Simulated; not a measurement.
# O8P2In2, PBE: a self-consistent calculation at fixed positions

Program: an electronic-structure code (development build), plane waves with its own PAW datasets. The cell is strained, with displaced atoms. It was generated, and needn't be a real material.

## Input

Lengths are in Å, energies in eV and positions fractional. Keys for the starting density, mixing and convergence are left out.

```yaml
crystal:
  lattice:
    - [2.606225, 3.8604, -0.01873]
    - [2.617433, -3.867978, 0.004054]
    - [0.018709, 0.019638, -6.666703]
  atoms:
    - { symbol: O, position: [0.691827, 0.750629, 0.768627] }
    - { symbol: O, position: [0.317078, 0.245426, 0.282803] }
    - { symbol: O, position: [0.753269, 0.735728, 0.263948] }
    - { symbol: O, position: [0.18498, 0.29358, 0.749357] }
    - { symbol: P, position: [0.379125, 0.620858, 0.740925] }
    - { symbol: P, position: [0.615278, 0.343258, 0.244463] }
    - { symbol: In, position: [0.000108, 0.999672, 0.998874] }
    - { symbol: In, position: [0.032746, 0.004135, 0.512837] }
    - { symbol: O, position: [0.248601, 0.743038, 0.9155] }
    - { symbol: O, position: [0.768561, 0.258334, 0.450627] }
    - { symbol: O, position: [0.723994, 0.216218, 0.032436] }
    - { symbol: O, position: [0.254992, 0.73921, 0.54164] }
kpoints:
  mp_grid: { grid: [4, 4, 3], shift: [0.5, 0.0, 0.0] }
magnetization:
  spin_polarized: false
scf:
  occupations: { method: fermi_dirac }
  lower_state_search: "off"
hamiltonian:
  pseudopotentials: { kind: paw }
  xc: pbe
basis:
  ecutwfc: 420
```

## Result

- Free energy: -17243.8517 eV per cell, -1436.9876 eV per atom (its zero depends on the PAW datasets)
- Energy extrapolated to zero smearing: -17243.8517 eV per cell
- Valence electrons: 84
- k-points at the start of the run: 24
- Spin: not polarised

Electrons near each atom are the smooth valence density's integral over a sphere (radii in Å: O 0.95, P 1.39, In 1.40). The spheres may overlap, only waves up to 11 Å⁻¹ are summed, and the values aren't ionic charges.

| Atom | Electrons |
|---|---|
| O 1 | 6.15 |
| O 2 | 6.22 |
| O 3 | 5.77 |
| O 4 | 6.09 |
| P 5 | 10.98 |
| P 6 | 9.22 |
| In 7 | 11.85 |
| In 8 | 12.04 |
| O 9 | 5.99 |
| O 10 | 5.81 |
| O 11 | 5.82 |
| O 12 | 5.91 |

Long-wave Fourier components of the smooth valence density, as the integral over the cell of the density times exp(-iG·r), in electrons:

| h k l | d, Å | Re | Im |
|---|---|---|---|
| 0 0 1 | 6.667 | -1.58 | 2.55 |
| 0 1 0 | 4.334 | 14.0 | -0.17 |
| 1 0 0 | 4.322 | 12.6 | -1.58 |
| 1 -1 0 | 3.864 | 15.1 | 1.97 |
| 1 0 1 | 3.640 | 9.14 | 6.38 |
| 0 1 1 | 3.636 | -8.17 | -0.18 |
| 0 1 -1 | 3.631 | 11.2 | 1.79 |
| 1 0 -1 | 3.613 | -10.6 | 0.64 |
| 1 -1 1 | 3.352 | -11.2 | 0.52 |
| 1 -1 -1 | 3.335 | 10.6 | 2.60 |
| 0 0 2 | 3.333 | 8.65 | 5.08 |
| 1 0 2 | 2.650 | 16.4 | -1.63 |
| 0 1 2 | 2.644 | 15.7 | -3.14 |
| 0 1 -2 | 2.640 | 17.2 | -0.29 |

This state isn't known to be the ground state.
